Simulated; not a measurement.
# Ag5Ba2LaS6Se, RPBE: a self-consistent calculation at fixed positions

Program: an electronic-structure code (development build), plane waves with its own PAW datasets. The cell is a crystal's, with a point defect. It was generated, and needn't be a real material.

## Input

Lengths are in Å, energies in eV and positions fractional. Keys for the starting density, mixing and convergence are left out.

```yaml
crystal:
  lattice:
    - [-0.10859, 4.266967, 0.070835]
    - [7.105078, -2.312056, -0.112201]
    - [1.076611, -0.211297, -11.355022]
  atoms:
    - { symbol: Ag, position: [0.016306, 0.038281, 0.737689] }
    - { symbol: Ag, position: [0.966807, 0.967188, 0.249244] }
    - { symbol: Ag, position: [0.035365, 0.004249, 0.009636] }
    - { symbol: Ba, position: [0.20887, 0.49059, 0.296627] }
    - { symbol: Ba, position: [0.720418, 0.481371, 0.687106] }
    - { symbol: La, position: [0.506937, 0.989092, 0.498184] }
    - { symbol: S, position: [0.165604, 0.285385, 0.901968] }
    - { symbol: S, position: [0.877479, 0.681903, 0.096221] }
    - { symbol: S, position: [0.147485, 0.279269, 0.552617] }
    - { symbol: S, position: [0.904692, 0.728748, 0.438945] }
    - { symbol: Ag, position: [0.374292, 0.726524, 0.965423] }
    - { symbol: Ag, position: [0.679019, 0.285743, 0.037368] }
    - { symbol: S, position: [0.456289, 0.835049, 0.746267] }
    - { symbol: S, position: [0.596583, 0.166168, 0.256832] }
    - { symbol: Se, position: [0.377146, 0.948535, 0.120658] }
kpoints:
  mp_grid: { grid: [5, 3, 2], shift: [0.5, 0.0, 0.0] }
magnetization:
  spin_polarized: false
scf:
  occupations: { method: fermi_dirac }
  lower_state_search: "off"
hamiltonian:
  pseudopotentials: { kind: paw }
  xc: rpbe
basis:
  ecutwfc: 420
```

## Result

- Free energy: -67086.1618 eV per cell, -4472.4108 eV per atom (its zero depends on the PAW datasets)
- Energy extrapolated to zero smearing: -67086.1351 eV per cell
- Valence electrons: 178
- k-points at the start of the run: 16
- Spin: not polarised

Electrons near each atom are the smooth valence density's integral over a sphere (radii in Å: Ag 1.40, Ba 1.40, La 1.40, S 1.32, Se 1.40). The spheres may overlap, only waves up to 11 Å⁻¹ are summed, and the values aren't ionic charges.

| Atom | Electrons |
|---|---|
| Ag 1 | 18.12 |
| Ag 2 | 18.29 |
| Ag 3 | 18.92 |
| Ba 4 | 7.40 |
| Ba 5 | 7.37 |
| La 6 | 8.19 |
| S 7 | 5.48 |
| S 8 | 5.49 |
| S 9 | 5.40 |
| S 10 | 5.39 |
| Ag 11 | 18.10 |
| Ag 12 | 18.12 |
| S 13 | 5.40 |
| S 14 | 5.56 |
| Se 15 | 16.17 |

Long-wave Fourier components of the smooth valence density, as its integral over the cell times exp(-iG·r), in electrons:

| h k l | d, Å | Re | Im |
|---|---|---|---|
| 0 0 1 | 11.338 | 46.2 | -12.7 |
| 0 1 0 | 7.006 | 52.3 | 2.76 |
| 0 1 1 | 6.258 | 18.8 | -6.22 |
| 0 1 -1 | 5.701 | 11.1 | 12.5 |
| 0 0 2 | 5.669 | 12.3 | -19.6 |
| 0 1 2 | 4.650 | -17.5 | -12.8 |
| 0 1 -2 | 4.199 | -2.84 | 15.5 |
| 1 -1 0 | 4.131 | 7.88 | -3.57 |
| 1 0 0 | 4.024 | 15.8 | -7.80 |
| 1 -1 -1 | 3.962 | 1.72 | -15.5 |
| 1 -1 1 | 3.807 | -20.4 | 5.74 |
| 1 0 -1 | 3.793 | -7.90 | -8.30 |
| 1 0 1 | 3.792 | -2.21 | -5.72 |
| 0 0 3 | 3.779 | 30.0 | -11.4 |

This state isn't known to be the ground state.
